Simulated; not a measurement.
# Er3Al9, a composed functional: a self-consistent calculation at fixed positions

Program: an electronic-structure code (development build), plane waves with its own PAW datasets. The cell is a known structure type with other elements put in, at an estimated volume. It was generated, and needn't be a real material.

## Input

Lengths are in Å, energies in eV and positions fractional. Keys for the starting density, mixing and convergence are left out.

```yaml
crystal:
  lattice:
    - [6.209514, 0.0, 0.0]
    - [-3.104757, 5.377599, 0.0]
    - [0.0, -3.585063, 7.083757]
  atoms:
    - { symbol: Er, position: [0.0, 0.0, 0.0] }
    - { symbol: Al, position: [0.5, 0.0, 0.0] }
    - { symbol: Al, position: [0.0, 0.5, 0.0] }
    - { symbol: Al, position: [0.5, 0.5, 0.0] }
    - { symbol: Er, position: [0.21754, 0.43508, 0.65262] }
    - { symbol: Er, position: [0.78246, 0.56492, 0.34738] }
    - { symbol: Al, position: [0.2964, 0.5928, 0.3309] }
    - { symbol: Al, position: [0.7381, 0.0345, 0.3309] }
    - { symbol: Al, position: [0.2964, 0.0345, 0.3309] }
    - { symbol: Al, position: [0.2619, 0.9655, 0.6691] }
    - { symbol: Al, position: [0.7036, 0.4072, 0.6691] }
    - { symbol: Al, position: [0.7036, 0.9655, 0.6691] }
kpoints:
  mp_grid: { grid: [4, 4, 3], shift: [0.0, 0.0, 0.0] }
magnetization:
  spin_polarized: false
scf:
  occupations: { method: cold, width: 0.1317 }
hamiltonian:
  pseudopotentials: { kind: paw }
  xc: { exchange: r2scan, correlation: pbesol }
basis:
  ecutwfc: 500
```

## Result

- Free energy: -41209.4059 eV per cell, -3434.1172 eV per atom (its zero depends on the PAW datasets)
- Energy extrapolated to zero smearing: -41209.3530 eV per cell
- Valence electrons: 93
- k-points at the start of the run: 17
- Spin: not polarised

Electrons near each atom are the smooth valence density's integral over a sphere (radii in Å: Er 1.40, Al 1.40). The spheres may overlap, only waves up to 11 Å⁻¹ are summed, and the values aren't ionic charges.

| Atom | Electrons |
|---|---|
| Er 1 | 20.04 |
| Al 2 | 2.00 |
| Al 3 | 2.00 |
| Al 4 | 2.00 |
| Er 5 | 20.06 |
| Er 6 | 20.06 |
| Al 7 | 2.08 |
| Al 8 | 2.08 |
| Al 9 | 2.08 |
| Al 10 | 2.08 |
| Al 11 | 2.08 |
| Al 12 | 2.08 |

Long-wave Fourier components of the smooth valence density, as its integral over the cell times exp(-iG·r), in electrons:

| h k l | d, Å | Re | Im |
|---|---|---|---|
| 0 0 1 | 7.084 | -2.84 | 0.00 |
| 0 1 -1 | 5.213 | 22.2 | 0.00 |
| 1 0 0 | 5.213 | 22.2 | 0.00 |
| 1 -1 0 | 5.213 | 22.2 | 0.00 |
| 0 1 0 | 4.798 | -13.3 | 0.00 |
| 1 0 -1 | 4.798 | -13.3 | 0.00 |
| 1 -1 1 | 4.798 | -13.3 | 0.00 |
| 1 0 1 | 3.779 | 37.2 | 0.00 |
| 1 -1 -1 | 3.779 | 37.2 | 0.00 |
| 0 1 -2 | 3.779 | 37.2 | 0.00 |
| 0 0 2 | 3.542 | 4.94 | 0.00 |
| 1 0 -2 | 3.334 | 40.4 | 0.00 |
| 1 -1 2 | 3.334 | 40.4 | 0.00 |
| 0 1 1 | 3.334 | 40.4 | 0.00 |

This state isn't known to be the ground state.
